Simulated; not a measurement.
# S4Rb3CsMn2, a composed functional: a self-consistent calculation at fixed positions

Program: an electronic-structure code (development build), plane waves with its own PAW datasets. The cell is a crystal's, with a point defect. It was generated, and needn't be a real material.

## Input

Lengths are in Å, energies in eV and positions fractional. Keys for the starting density, mixing and convergence are left out.

```yaml
crystal:
  lattice:
    - [0.004495, -0.026681, 6.166832]
    - [7.123766, 0.047289, 0.005083]
    - [3.603278, 6.657132, -3.108721]
  atoms:
    - { symbol: S, position: [0.877213, 0.315373, 0.785379] }
    - { symbol: S, position: [0.0961, 0.711032, 0.217491] }
    - { symbol: S, position: [0.607923, 0.096268, 0.202251] }
    - { symbol: S, position: [0.428402, 0.915234, 0.804824] }
    - { symbol: Rb, position: [0.117627, 0.160334, 0.332526] }
    - { symbol: Rb, position: [0.872261, 0.776053, 0.709463] }
    - { symbol: Rb, position: [0.346069, 0.505366, 0.69229] }
    - { symbol: Cs, position: [0.637472, 0.54608, 0.272416] }
    - { symbol: Mn, position: [0.242709, 0.985683, 0.991734] }
    - { symbol: Mn, position: [0.733556, 0.990949, 0.990147] }
kpoints:
  mp_grid: { grid: [2, 2, 2], shift: [0, 0, 0] }
magnetization:
  spin_polarized: false
scf:
  occupations: { method: fermi_dirac, width: 0.0304 }
hamiltonian:
  pseudopotentials: { kind: paw }
  xc:
    exchange: pbe
    correlation: pbe
    exx: [{ coeff: 0.38, omega: 1.139 }, { coeff: 0.066 }]
total_charge: 1
basis:
  ecutwfc: 420
```

## Result

The hybrid ran on the mesh above. Its free energy and density were then corrected to a 3×3×3 mesh, by adding the change that a PBE run showed between the two meshes.

- Free energy: -26902.3683 eV per cell, -2690.2368 eV per atom (its zero depends on the PAW datasets)
- Valence electrons: 89
- k-points at the start of the run: 8
- Spin: not polarised

Electrons near each atom are the smooth valence density's integral over a sphere (radii in Å: S 1.32, Rb 1.40, Cs 1.40, Mn 1.40). The spheres may overlap, only waves up to 11 Å⁻¹ are summed, and the values aren't ionic charges.

| Atom | Electrons |
|---|---|
| S 1 | 5.21 |
| S 2 | 5.27 |
| S 3 | 5.22 |
| S 4 | 5.43 |
| Rb 5 | 7.47 |
| Rb 6 | 7.46 |
| Rb 7 | 7.47 |
| Cs 8 | 6.71 |
| Mn 9 | 14.03 |
| Mn 10 | 14.34 |

Long-wave Fourier components of the smooth valence density, as its integral over the cell times exp(-iG·r), in electrons:

| h k l | d, Å | Re | Im |
|---|---|---|---|
| 0 0 1 | 6.620 | 23.8 | 2.13 |
| 0 1 1 | 6.308 | 23.9 | 1.07 |
| 0 1 0 | 6.239 | 23.6 | 4.99 |
| 1 0 -1 | 5.608 | -3.52 | 3.10 |
| 1 0 0 | 5.572 | 0.41 | 1.04 |
| 1 1 0 | 4.666 | 0.23 | -0.63 |
| 1 -1 -1 | 4.659 | -3.95 | 1.03 |
| 1 -1 -2 | 3.837 | -0.75 | 0.64 |
| 1 1 1 | 3.818 | -4.66 | -1.54 |
| 1 1 -1 | 3.810 | 2.89 | 2.48 |
| 1 -1 0 | 3.783 | 1.48 | 0.01 |
| 0 1 2 | 3.774 | 32.3 | 5.17 |
| 0 1 -1 | 3.729 | 30.0 | 4.02 |
| 1 0 -2 | 3.603 | -2.44 | -4.46 |

This state isn't known to be the ground state.
